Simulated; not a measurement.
# Li12Ir6Be8Y4N8, a composed functional: a self-consistent calculation at fixed positions

Program: an electronic-structure code (development build), plane waves with its own PAW datasets. The cell is a stack of two films. It was generated, and needn't be a real material.

## Input

Lengths are in Å, energies in eV and positions fractional. Keys for the starting density, mixing and convergence are left out.

```yaml
crystal:
  lattice:
    - [5.318839, 0.036316, -0.116423]
    - [-2.558075, 4.768796, -0.001201]
    - [-0.482902, -0.274936, 21.95335]
  atoms:
    - { symbol: Li, position: [0.056449, 0.095042, 0.038288] }
    - { symbol: Li, position: [0.382221, 0.773447, 0.213557] }
    - { symbol: Li, position: [0.732592, 0.398944, 0.399976] }
    - { symbol: Li, position: [0.066457, 0.55586, 0.036451] }
    - { symbol: Li, position: [0.390233, 0.244071, 0.222537] }
    - { symbol: Li, position: [0.712695, 0.901526, 0.403074] }
    - { symbol: Li, position: [0.55579, 0.607911, 0.038248] }
    - { symbol: Li, position: [0.892986, 0.252533, 0.217786] }
    - { symbol: Li, position: [0.240983, 0.919539, 0.404789] }
    - { symbol: Li, position: [0.242262, 0.431652, 0.131281] }
    - { symbol: Li, position: [0.57656, 0.091841, 0.31215] }
    - { symbol: Li, position: [0.896498, 0.763072, 0.496609] }
    - { symbol: Ir, position: [0.568547, 0.105738, 0.105034] }
    - { symbol: Ir, position: [0.890426, 0.74417, 0.28816] }
    - { symbol: Ir, position: [0.208209, 0.420257, 0.469345] }
    - { symbol: Ir, position: [0.916379, 0.774587, 0.148355] }
    - { symbol: Ir, position: [0.21467, 0.433724, 0.332367] }
    - { symbol: Ir, position: [0.566436, 0.084296, 0.513675] }
    - { symbol: Be, position: [0.816806, 0.971698, 0.640092] }
    - { symbol: Be, position: [0.460318, 0.279095, 0.850576] }
    - { symbol: Be, position: [0.427774, 0.850659, 0.744319] }
    - { symbol: Be, position: [0.046366, 0.246822, 0.956666] }
    - { symbol: Be, position: [0.979292, 0.305617, 0.693754] }
    - { symbol: Be, position: [0.615947, 0.656974, 0.905994] }
    - { symbol: Be, position: [0.38451, 0.341366, 0.584064] }
    - { symbol: Be, position: [0.035261, 0.7022, 0.79585] }
    - { symbol: "Y", position: [0.542738, 0.45649, 0.71495] }
    - { symbol: "Y", position: [0.178154, 0.789598, 0.930077] }
    - { symbol: "Y", position: [0.254851, 0.802616, 0.613254] }
    - { symbol: "Y", position: [0.897839, 0.145584, 0.828294] }
    - { symbol: "N", position: [0.122115, 0.576223, 0.74015] }
    - { symbol: "N", position: [0.733884, 0.910445, 0.946382] }
    - { symbol: "N", position: [0.119315, 0.233374, 0.628235] }
    - { symbol: "N", position: [0.753381, 0.587364, 0.840623] }
    - { symbol: "N", position: [0.687325, 0.685394, 0.600897] }
    - { symbol: "N", position: [0.329166, 0.0299, 0.807246] }
    - { symbol: "N", position: [0.662889, 0.009086, 0.6999] }
    - { symbol: "N", position: [0.313357, 0.355452, 0.909495] }
kpoints:
  mp_grid: { grid: [4, 4, 1], shift: [0.0, 0.5, 0.0] }
magnetization:
  spin_polarized: false
scf:
  occupations: { method: fermi_dirac }
  lower_state_search: "off"
hamiltonian:
  pseudopotentials: { kind: paw }
  xc: { exchange: { slater: 0.64, rpbe: 0.36 }, correlation: lyp }
basis:
  ecutwfc: 420
```

## Result

- Free energy: -91313.4148 eV per cell, -2402.9846 eV per atom (its zero depends on the PAW datasets)
- Energy extrapolated to zero smearing: -91313.0024 eV per cell
- Valence electrons: 238
- k-points at the start of the run: 8
- Spin: not polarised

Electrons near each atom are the smooth valence density's integral over a sphere (radii in Å: Li 1.40, Ir 1.40, Be 1.31, Y 1.40, N 1.02). The spheres may overlap, only waves up to 11 Å⁻¹ are summed, and the values aren't ionic charges.

| Atom | Electrons |
|---|---|
| Li 1 | 2.88 |
| Li 2 | 2.70 |
| Li 3 | 2.70 |
| Li 4 | 2.87 |
| Li 5 | 2.66 |
| Li 6 | 2.67 |
| Li 7 | 2.63 |
| Li 8 | 2.71 |
| Li 9 | 2.71 |
| Li 10 | 2.64 |
| Li 11 | 2.64 |
| Li 12 | 2.57 |
| Ir 13 | 15.49 |
| Ir 14 | 15.47 |
| Ir 15 | 15.47 |
| Ir 16 | 15.48 |
| Ir 17 | 15.47 |
| Ir 18 | 15.60 |
| Be 19 | 4.12 |
| Be 20 | 4.05 |
| Be 21 | 3.77 |
| Be 22 | 2.72 |
| Be 23 | 3.47 |
| Be 24 | 3.97 |
| Be 25 | 2.71 |
| Be 26 | 3.64 |
| Y 27 | 8.82 |
| Y 28 | 8.82 |
| Y 29 | 8.85 |
| Y 30 | 8.81 |
| N 31 | 5.06 |
| N 32 | 4.84 |
| N 33 | 4.96 |
| N 34 | 4.91 |
| N 35 | 4.76 |
| N 36 | 4.95 |
| N 37 | 5.05 |
| N 38 | 4.96 |

Long-wave Fourier components of the smooth valence density, as its integral over the cell times exp(-iG·r), in electrons:

| h k l | d, Å | Re | Im |
|---|---|---|---|
| 0 0 1 | 21.933 | -11.3 | -5.06 |
| 0 0 2 | 10.966 | -5.61 | -1.82 |
| 0 0 3 | 7.311 | -14.0 | -0.80 |
| 0 0 4 | 5.483 | -11.1 | -7.51 |
| 0 1 0 | 4.785 | 2.17 | 6.68 |
| 1 0 0 | 4.700 | 3.78 | -5.48 |
| 0 1 -1 | 4.699 | 4.93 | 5.67 |
| 0 1 1 | 4.652 | 21.8 | 14.9 |
| 1 0 -1 | 4.643 | 4.83 | 29.1 |
| 1 -1 0 | 4.593 | -1.79 | 4.54 |
| 1 0 1 | 4.549 | 11.8 | 0.53 |
| 1 -1 -1 | 4.519 | 10.8 | -11.9 |
| 1 -1 1 | 4.472 | -1.66 | -23.4 |
| 0 1 -2 | 4.425 | 4.18 | 7.92 |

This state isn't known to be the ground state.
